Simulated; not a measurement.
# NaNi2In9, PBE with spin-orbit coupling: a self-consistent calculation at fixed positions

Program: an electronic-structure code (development build), plane waves with its own PAW datasets. The cell is a known structure type with other elements put in, then strained and with its atoms displaced. It was generated, and needn't be a real material.

## Input

Lengths are in Å, energies in eV and positions fractional. Keys for the starting density, mixing and convergence are left out.

```yaml
crystal:
  lattice:
    - [4.28422, 7.430904, 0.024278]
    - [-4.386755, 7.490102, -0.030783]
    - [0.026543, -0.001811, 4.120485]
  atoms:
    - { symbol: Na, position: [0.997059, 0.990974, 0.98088] }
    - { symbol: Ni, position: [0.339395, 0.317856, 0.968568] }
    - { symbol: Ni, position: [0.660422, 0.669757, 0.996653] }
    - { symbol: In, position: [0.212572, 0.209722, 0.512747] }
    - { symbol: In, position: [0.788524, 0.411846, 0.520046] }
    - { symbol: In, position: [0.577616, 0.212048, 0.492447] }
    - { symbol: In, position: [0.786131, 0.802231, 0.489452] }
    - { symbol: In, position: [0.217503, 0.582246, 0.494793] }
    - { symbol: In, position: [0.412744, 0.794787, 0.483491] }
    - { symbol: In, position: [0.000424, 0.495619, 0.983527] }
    - { symbol: In, position: [0.497514, 0.509584, 0.989089] }
    - { symbol: In, position: [0.483605, 0.009438, 0.979164] }
kpoints:
  mp_grid: { grid: [3, 3, 5], shift: [0.0, 0.0, 0.5] }
magnetization:
  noncollinear: true
  spin_orbit: true
scf:
  occupations: { method: fermi_dirac }
hamiltonian:
  pseudopotentials: { kind: paw_fr }
  xc: pbe
basis:
  ecutwfc: 420
```

## Result

- Free energy: -63564.4517 eV per cell, -5297.0376 eV per atom (its zero depends on the PAW datasets)
- Energy extrapolated to zero smearing: -63564.3779 eV per cell
- Valence electrons: 162
- k-points at the start of the run: 23
- Spin: spinor wavefunctions, with every site's spin moment under 0.01 μB

Electrons near each atom are the smooth valence density's integral over a sphere (radii in Å: Na 1.40, Ni 1.38, In 1.40). The spheres may overlap, only waves up to 11 Å⁻¹ are summed, and the values aren't ionic charges.

| Atom | Electrons |
|---|---|
| Na 1 | 8.15 |
| Ni 2 | 17.94 |
| Ni 3 | 17.82 |
| In 4 | 11.58 |
| In 5 | 11.50 |
| In 6 | 11.55 |
| In 7 | 11.47 |
| In 8 | 11.51 |
| In 9 | 11.53 |
| In 10 | 11.64 |
| In 11 | 11.69 |
| In 12 | 11.72 |

Long-wave Fourier components of the smooth valence density, as its integral over the cell times exp(-iG·r), in electrons:

| h k l | d, Å | Re | Im |
|---|---|---|---|
| 0 1 0 | 7.541 | -26.2 | -1.19 |
| 1 1 0 | 7.460 | -28.2 | -0.66 |
| 1 0 0 | 7.452 | -31.4 | -1.95 |
| 1 2 0 | 4.340 | 19.6 | 5.62 |
| 1 -1 0 | 4.335 | 21.3 | -1.43 |
| 2 1 0 | 4.289 | 21.3 | 2.93 |
| 0 0 1 | 4.120 | 9.38 | 6.68 |
| 0 2 0 | 3.771 | -5.98 | -0.12 |
| 2 2 0 | 3.730 | -1.24 | -0.47 |
| 2 0 0 | 3.726 | -2.24 | 3.33 |
| 0 1 -1 | 3.633 | -14.3 | 2.39 |
| 1 0 1 | 3.622 | -8.10 | -0.47 |
| 1 1 -1 | 3.608 | -10.9 | 0.63 |
| 1 1 1 | 3.606 | -12.2 | -4.50 |

This state isn't known to be the ground state.
